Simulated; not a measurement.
# Ag2K4F7, LDA: a self-consistent calculation at fixed positions

Program: an electronic-structure code (development build), plane waves with its own PAW datasets. The cell is a crystal's, with a point defect. It was generated, and needn't be a real material.

## Input

Lengths are in Å, energies in eV and positions fractional. Keys for the starting density, mixing and convergence are left out.

```yaml
crystal:
  lattice:
    - [6.158664, 0.038546, -0.13126]
    - [3.039951, -6.027597, 0.053488]
    - [0.136653, 0.121381, -6.166047]
  atoms:
    - { symbol: Ag, position: [0.504006, 0.001366, 0.499786] }
    - { symbol: Ag, position: [0.99979, 0.003519, 0.004789] }
    - { symbol: K, position: [0.143988, 0.718487, 0.475803] }
    - { symbol: K, position: [0.348869, 0.288275, 0.98062] }
    - { symbol: K, position: [0.849821, 0.287899, 0.51739] }
    - { symbol: K, position: [0.647816, 0.712025, 0.024932] }
    - { symbol: F, position: [0.836703, 0.32236, 0.920727] }
    - { symbol: F, position: [0.339048, 0.321146, 0.563021] }
    - { symbol: F, position: [0.16247, 0.680577, 0.074017] }
    - { symbol: F, position: [0.279138, 0.952373, 0.750969] }
    - { symbol: F, position: [0.216896, 0.062124, 0.247563] }
    - { symbol: F, position: [0.713388, 0.0577, 0.247629] }
    - { symbol: F, position: [0.773783, 0.948399, 0.742224] }
kpoints:
  mp_grid: { grid: [3, 3, 3], shift: [0.5, 0.5, 0.0] }
magnetization:
  spin_polarized: false
scf:
  occupations: { method: cold, width: 0.0333 }
  lower_state_search: "off"
hamiltonian:
  pseudopotentials: { kind: paw }
  xc: lda
basis:
  ecutwfc: 420
```

## Result

- Free energy: -26463.7123 eV per cell, -2035.6702 eV per atom (its zero depends on the PAW datasets)
- Energy extrapolated to zero smearing: -26463.7120 eV per cell
- Valence electrons: 123
- k-points at the start of the run: 14
- Spin: not polarised

Electrons near each atom are the smooth valence density's integral over a sphere (radii in Å: Ag 1.40, K 1.40, F 0.96). The spheres may overlap, only waves up to 11 Å⁻¹ are summed, and the values aren't ionic charges.

| Atom | Electrons |
|---|---|
| Ag 1 | 18.26 |
| Ag 2 | 18.30 |
| K 3 | 7.88 |
| K 4 | 7.88 |
| K 5 | 7.84 |
| K 6 | 7.85 |
| F 7 | 6.69 |
| F 8 | 6.72 |
| F 9 | 6.69 |
| F 10 | 6.66 |
| F 11 | 6.66 |
| F 12 | 6.67 |
| F 13 | 6.65 |

Long-wave Fourier components of the smooth valence density, as its integral over the cell times exp(-iG·r), in electrons:

| h k l | d, Å | Re | Im |
|---|---|---|---|
| 0 0 1 | 6.158 | 5.64 | 1.74 |
| 0 1 0 | 6.043 | 43.7 | -7.32 |
| 1 0 0 | 5.510 | 3.17 | -5.23 |
| 1 1 0 | 5.459 | 3.01 | 5.80 |
| 0 1 -1 | 4.400 | -5.18 | 6.38 |
| 0 1 1 | 4.232 | -0.37 | 3.54 |
| 1 0 1 | 4.226 | 21.0 | 2.16 |
| 1 1 1 | 4.127 | 25.7 | -7.81 |
| 1 1 -1 | 4.044 | 20.0 | -4.27 |
| 1 0 -1 | 3.996 | 26.5 | 5.58 |
| 1 -1 0 | 3.389 | -5.67 | -0.36 |
| 1 2 0 | 3.353 | -6.50 | 1.02 |
| 0 0 2 | 3.079 | 33.6 | -5.24 |
| 2 1 0 | 3.077 | 40.8 | -1.07 |

This state isn't known to be the ground state.
